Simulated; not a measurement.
# Ir6Sn5B2, RPBE: a self-consistent calculation at fixed positions

Program: an electronic-structure code (development build), plane waves with its own PAW datasets. The cell is strained, with displaced atoms. It was generated, and needn't be a real material.

## Input

Lengths are in Å, energies in eV and positions fractional. Keys for the starting density, mixing and convergence are left out.

```yaml
crystal:
  lattice:
    - [6.373356, 0.110317, -0.093847]
    - [-3.091141, 5.491534, 0.04445]
    - [-0.079637, -0.002423, 5.78582]
  atoms:
    - { symbol: Ir, position: [0.333516, 0.06935, 0.284704] }
    - { symbol: Ir, position: [0.776242, 0.807482, 0.721781] }
    - { symbol: Ir, position: [0.007694, 0.269101, 0.224128] }
    - { symbol: Ir, position: [0.286505, 0.026781, 0.745675] }
    - { symbol: Ir, position: [0.709652, 0.704998, 0.26432] }
    - { symbol: Ir, position: [0.002681, 0.242208, 0.746543] }
    - { symbol: Sn, position: [0.276021, 0.655184, 0.505068] }
    - { symbol: Sn, position: [0.678249, 0.331217, 0.505423] }
    - { symbol: Sn, position: [0.963674, 0.560401, 0.017203] }
    - { symbol: Sn, position: [0.559155, 0.941262, 0.040889] }
    - { symbol: Sn, position: [0.407582, 0.414931, 0.985475] }
    - { symbol: B, position: [0.983854, 0.063093, 0.006148] }
    - { symbol: B, position: [0.964896, 0.911929, 0.491577] }
kpoints:
  mp_grid: { grid: [3, 3, 3], shift: [0.0, 0.0, 0.0] }
magnetization:
  spin_polarized: false
scf:
  occupations: { method: fermi_dirac }
  lower_state_search: "off"
hamiltonian:
  pseudopotentials: { kind: paw }
  xc: rpbe
basis:
  ecutwfc: 420
```

## Result

- Free energy: -102163.4136 eV per cell, -7858.7241 eV per atom (its zero depends on the PAW datasets)
- Energy extrapolated to zero smearing: -102163.3358 eV per cell
- Valence electrons: 178
- k-points at the start of the run: 14
- Spin: not polarised

Electrons near each atom are the smooth valence density's integral over a sphere (radii in Å: Ir 1.40, Sn 1.40, B 1.15). The spheres may overlap, only waves up to 11 Å⁻¹ are summed, and the values aren't ionic charges.

| Atom | Electrons |
|---|---|
| Ir 1 | 16.36 |
| Ir 2 | 16.72 |
| Ir 3 | 16.74 |
| Ir 4 | 16.21 |
| Ir 5 | 16.50 |
| Ir 6 | 16.67 |
| Sn 7 | 12.34 |
| Sn 8 | 12.59 |
| Sn 9 | 12.61 |
| Sn 10 | 12.75 |
| Sn 11 | 12.71 |
| B 12 | 4.08 |
| B 13 | 3.85 |

Long-wave Fourier components of the smooth valence density, as its integral over the cell times exp(-iG·r), in electrons:

| h k l | d, Å | Re | Im |
|---|---|---|---|
| 0 0 1 | 5.784 | 5.79 | -2.29 |
| 1 0 0 | 5.607 | 5.46 | 0.96 |
| 0 1 0 | 5.544 | 9.43 | -7.54 |
| 1 -1 0 | 5.442 | 8.97 | 2.92 |
| 1 0 -1 | 4.077 | -1.33 | -8.69 |
| 1 -1 -1 | 4.012 | 5.83 | 3.88 |
| 0 1 -1 | 4.003 | -1.14 | -11.5 |
| 0 1 1 | 4.002 | -2.20 | 5.57 |
| 1 0 1 | 3.976 | 4.43 | 9.00 |
| 1 -1 1 | 3.916 | 2.75 | 13.1 |
| 1 1 0 | 3.246 | -27.4 | -24.4 |
| 2 -1 0 | 3.184 | -11.6 | 36.6 |
| 1 -2 0 | 3.150 | -1.88 | -20.3 |
| 0 0 2 | 2.892 | -15.3 | -6.81 |

This state isn't known to be the ground state.
